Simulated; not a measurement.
# Sr2CuO2Cl2, BLYP: a self-consistent calculation at fixed positions

Program: an electronic-structure code (development build), plane waves with its own PAW datasets. The cell is strained, with displaced atoms. It was generated, and needn't be a real material.

## Input

Lengths are in Å, energies in eV and positions fractional. Keys for the starting density, mixing and convergence are left out.

```yaml
crystal:
  lattice:
    - [-0.010581, 3.944449, -0.007264]
    - [3.948558, -0.010581, -0.020146]
    - [2.008567, 1.981205, -7.734926]
  atoms:
    - { symbol: Sr, position: [0.391843, 0.370314, 0.218902] }
    - { symbol: Sr, position: [0.617543, 0.615986, 0.793573] }
    - { symbol: Cu, position: [0.011281, 0.014488, 0.986415] }
    - { symbol: O, position: [0.517051, 0.990663, 0.999168] }
    - { symbol: O, position: [0.022517, 0.485983, 0.99747] }
    - { symbol: Cl, position: [0.195813, 0.183353, 0.629855] }
    - { symbol: Cl, position: [0.819385, 0.829917, 0.363597] }
kpoints:
  mp_grid: { grid: [5, 5, 3], shift: [0.0, 0.0, 0.5] }
magnetization:
  spin_polarized: false
scf:
  occupations: { method: fermi_dirac }
  lower_state_search: "off"
hamiltonian:
  pseudopotentials: { kind: paw }
  xc: blyp
basis:
  ecutwfc: 420
```

## Result

- Free energy: -17065.0786 eV per cell, -2437.8684 eV per atom (its zero depends on the PAW datasets)
- Energy extrapolated to zero smearing: -17065.0672 eV per cell
- Valence electrons: 65
- k-points at the start of the run: 38
- Spin: not polarised

Electrons near each atom are the smooth valence density's integral over a sphere (radii in Å: Sr 1.40, Cu 1.40, O 0.95, Cl 1.28). The spheres may overlap, only waves up to 11 Å⁻¹ are summed, and the values aren't ionic charges.

| Atom | Electrons |
|---|---|
| Sr 1 | 8.09 |
| Sr 2 | 8.15 |
| Cu 3 | 19.06 |
| O 4 | 5.70 |
| O 5 | 5.71 |
| Cl 6 | 6.28 |
| Cl 7 | 6.29 |

Long-wave Fourier components of the smooth valence density, as the integral over the cell of the density times exp(-iG·r), in electrons:

| h k l | d, Å | Re | Im |
|---|---|---|---|
| 0 0 1 | 7.721 | 25.1 | 1.34 |
| 0 0 2 | 3.860 | 14.4 | 3.71 |
| 0 1 1 | 3.835 | 9.22 | -0.42 |
| 1 0 1 | 3.825 | 10.3 | 0.66 |
| 1 0 0 | 3.818 | 10.3 | -1.19 |
| 0 1 0 | 3.816 | 11.4 | -2.12 |
| 0 1 2 | 3.148 | 10.7 | 0.83 |
| 1 0 2 | 3.136 | 11.1 | 1.05 |
| 1 0 -1 | 3.125 | 11.9 | -1.97 |
| 0 1 -1 | 3.117 | 12.2 | -1.80 |
| 1 -1 0 | 2.798 | 20.4 | 1.34 |
| 1 1 1 | 2.783 | 20.1 | -1.38 |
| 1 -1 -1 | 2.635 | 3.65 | 0.87 |
| 1 -1 1 | 2.627 | 3.24 | 2.78 |

This state isn't known to be the ground state.
